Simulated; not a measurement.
# Mg2B8Re6, PBE: a self-consistent calculation at fixed positions

Program: an electronic-structure code (development build), plane waves with its own PAW datasets. The cell is a known structure type with other elements put in, then strained and with its atoms displaced. It was generated, and needn't be a real material.

## Input

Lengths are in Å, energies in eV and positions fractional. Keys for the starting density, mixing and convergence are left out.

```yaml
crystal:
  lattice:
    - [2.916771, 0.016837, 0.003503]
    - [1.42411, -5.887879, 0.005764]
    - [-0.011735, 0.006604, -9.800333]
  atoms:
    - { symbol: Mg, position: [0.524781, 0.986647, 0.990886] }
    - { symbol: Mg, position: [0.480309, 0.002172, 0.499852] }
    - { symbol: B, position: [0.16744, 0.684134, 0.890291] }
    - { symbol: B, position: [0.851797, 0.305903, 0.398127] }
    - { symbol: B, position: [0.871825, 0.30939, 0.101204] }
    - { symbol: B, position: [0.148874, 0.688658, 0.603363] }
    - { symbol: B, position: [0.391868, 0.227672, 0.739514] }
    - { symbol: B, position: [0.6632, 0.756347, 0.24783] }
    - { symbol: Re, position: [0.045337, 0.963174, 0.762958] }
    - { symbol: Re, position: [0.994167, 0.013497, 0.248095] }
    - { symbol: B, position: [0.651328, 0.669889, 0.754021] }
    - { symbol: B, position: [0.299949, 0.29447, 0.248427] }
    - { symbol: Re, position: [0.281704, 0.583639, 0.370162] }
    - { symbol: Re, position: [0.856787, 0.392455, 0.885528] }
    - { symbol: Re, position: [0.777679, 0.394435, 0.601198] }
    - { symbol: Re, position: [0.188115, 0.590391, 0.105885] }
kpoints:
  mp_grid: { grid: [6, 3, 2], shift: [0.0, 0.5, 0.0] }
magnetization:
  spin_polarized: false
scf:
  occupations: { method: fermi_dirac }
  lower_state_search: "off"
hamiltonian:
  pseudopotentials: { kind: paw }
  xc: pbe
basis:
  ecutwfc: 420
```

## Result

- Free energy: -70303.2162 eV per cell, -4393.9510 eV per atom (its zero depends on the PAW datasets)
- Energy extrapolated to zero smearing: -70303.0977 eV per cell
- Valence electrons: 134
- k-points at the start of the run: 20
- Spin: not polarised

Electrons near each atom are the smooth valence density's integral over a sphere (radii in Å: Mg 1.40, B 1.15, Re 1.40). The spheres may overlap, only waves up to 11 Å⁻¹ are summed, and the values aren't ionic charges.

| Atom | Electrons |
|---|---|
| Mg 1 | 9.38 |
| Mg 2 | 9.26 |
| B 3 | 3.37 |
| B 4 | 3.34 |
| B 5 | 3.22 |
| B 6 | 2.99 |
| B 7 | 3.45 |
| B 8 | 3.68 |
| Re 9 | 14.32 |
| Re 10 | 14.28 |
| B 11 | 3.34 |
| B 12 | 3.39 |
| Re 13 | 14.31 |
| Re 14 | 14.23 |
| Re 15 | 14.20 |
| Re 16 | 14.25 |

Long-wave Fourier components of the smooth valence density, as its integral over the cell times exp(-iG·r), in electrons:

| h k l | d, Å | Re | Im |
|---|---|---|---|
| 0 0 1 | 9.800 | 1.89 | -0.68 |
| 0 1 0 | 5.896 | -3.83 | -0.36 |
| 0 1 -1 | 5.055 | -8.37 | 0.65 |
| 0 1 1 | 5.049 | 9.68 | 4.28 |
| 0 0 2 | 4.900 | -5.99 | 3.15 |
| 0 1 -2 | 3.771 | -8.43 | -4.22 |
| 0 1 2 | 3.766 | -8.95 | -1.19 |
| 0 0 3 | 3.267 | -1.49 | 3.49 |
| 0 2 0 | 2.948 | 32.0 | 3.83 |
| 0 1 -3 | 2.859 | -15.7 | 1.04 |
| 0 1 3 | 2.856 | 9.25 | 3.26 |
| 1 0 0 | 2.839 | 9.33 | -2.81 |
| 0 2 -1 | 2.824 | 19.4 | 2.76 |
| 1 1 0 | 2.824 | 10.7 | -2.53 |

This state isn't known to be the ground state.
